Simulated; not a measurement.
# Rh4Si4, r2SCAN: a self-consistent calculation at fixed positions

Program: an electronic-structure code (development build), plane waves with its own PAW datasets. The cell is a known structure type with other elements put in, then strained and with its atoms displaced. It was generated, and needn't be a real material.

## Input

Lengths are in Å, energies in eV and positions fractional. Keys for the starting density, mixing and convergence are left out.

```yaml
crystal:
  lattice:
    - [5.351418, -0.006611, -0.001008]
    - [-0.004275, 3.471642, -0.076992]
    - [-0.001067, -0.126075, 5.706138]
  atoms:
    - { symbol: Rh, position: [0.01457, 0.241122, 0.195746] }
    - { symbol: Rh, position: [0.476734, 0.777435, 0.704976] }
    - { symbol: Rh, position: [0.467264, 0.261041, 0.302733] }
    - { symbol: Rh, position: [0.986532, 0.744505, 0.807715] }
    - { symbol: Si, position: [0.175152, 0.209534, 0.544889] }
    - { symbol: Si, position: [0.301498, 0.783102, 0.125118] }
    - { symbol: Si, position: [0.70594, 0.225516, 0.935902] }
    - { symbol: Si, position: [0.833981, 0.772377, 0.45299] }
kpoints:
  mp_grid: { grid: [4, 5, 3], shift: [0.0, 0.5, 0.0] }
magnetization:
  spin_polarized: false
scf:
  occupations: { method: fermi_dirac, width: 0.0609 }
  lower_state_search: "off"
hamiltonian:
  pseudopotentials: { kind: paw }
  xc: r2scan
basis:
  ecutwfc: 500
```

## Result

- Free energy: -28220.7497 eV per cell, -3527.5937 eV per atom (its zero depends on the PAW datasets)
- Energy extrapolated to zero smearing: -28220.7361 eV per cell
- Valence electrons: 84
- k-points at the start of the run: 31
- Spin: not polarised

Electrons near each atom are the smooth valence density's integral over a sphere (radii in Å: Rh 1.40, Si 1.40). The spheres may overlap, only waves up to 11 Å⁻¹ are summed, and the values aren't ionic charges.

| Atom | Electrons |
|---|---|
| Rh 1 | 17.18 |
| Rh 2 | 16.65 |
| Rh 3 | 17.15 |
| Rh 4 | 16.90 |
| Si 5 | 4.54 |
| Si 6 | 4.47 |
| Si 7 | 4.02 |
| Si 8 | 3.99 |

Long-wave Fourier components of the smooth valence density, as the integral over the cell of the density times exp(-iG·r), in electrons:

| h k l | d, Å | Re | Im |
|---|---|---|---|
| 0 0 1 | 5.702 | 0.45 | -0.79 |
| 1 0 0 | 5.351 | 1.31 | -5.28 |
| 1 0 -1 | 3.903 | 17.7 | 2.04 |
| 1 0 1 | 3.901 | 9.89 | 1.61 |
| 0 1 0 | 3.469 | 2.71 | -0.15 |
| 0 1 -1 | 3.024 | 38.7 | -0.99 |
| 1 -1 0 | 2.914 | 1.64 | -0.42 |
| 1 1 0 | 2.908 | -3.23 | -0.30 |
| 0 1 1 | 2.907 | -38.1 | 1.99 |
| 0 0 2 | 2.851 | -30.4 | 0.84 |
| 2 0 0 | 2.676 | 35.2 | 6.80 |
| 1 -1 1 | 2.635 | -1.27 | -5.63 |
| 1 1 -1 | 2.630 | 1.85 | -0.26 |
| 1 -1 -1 | 2.557 | -1.81 | 6.14 |

This state isn't known to be the ground state.
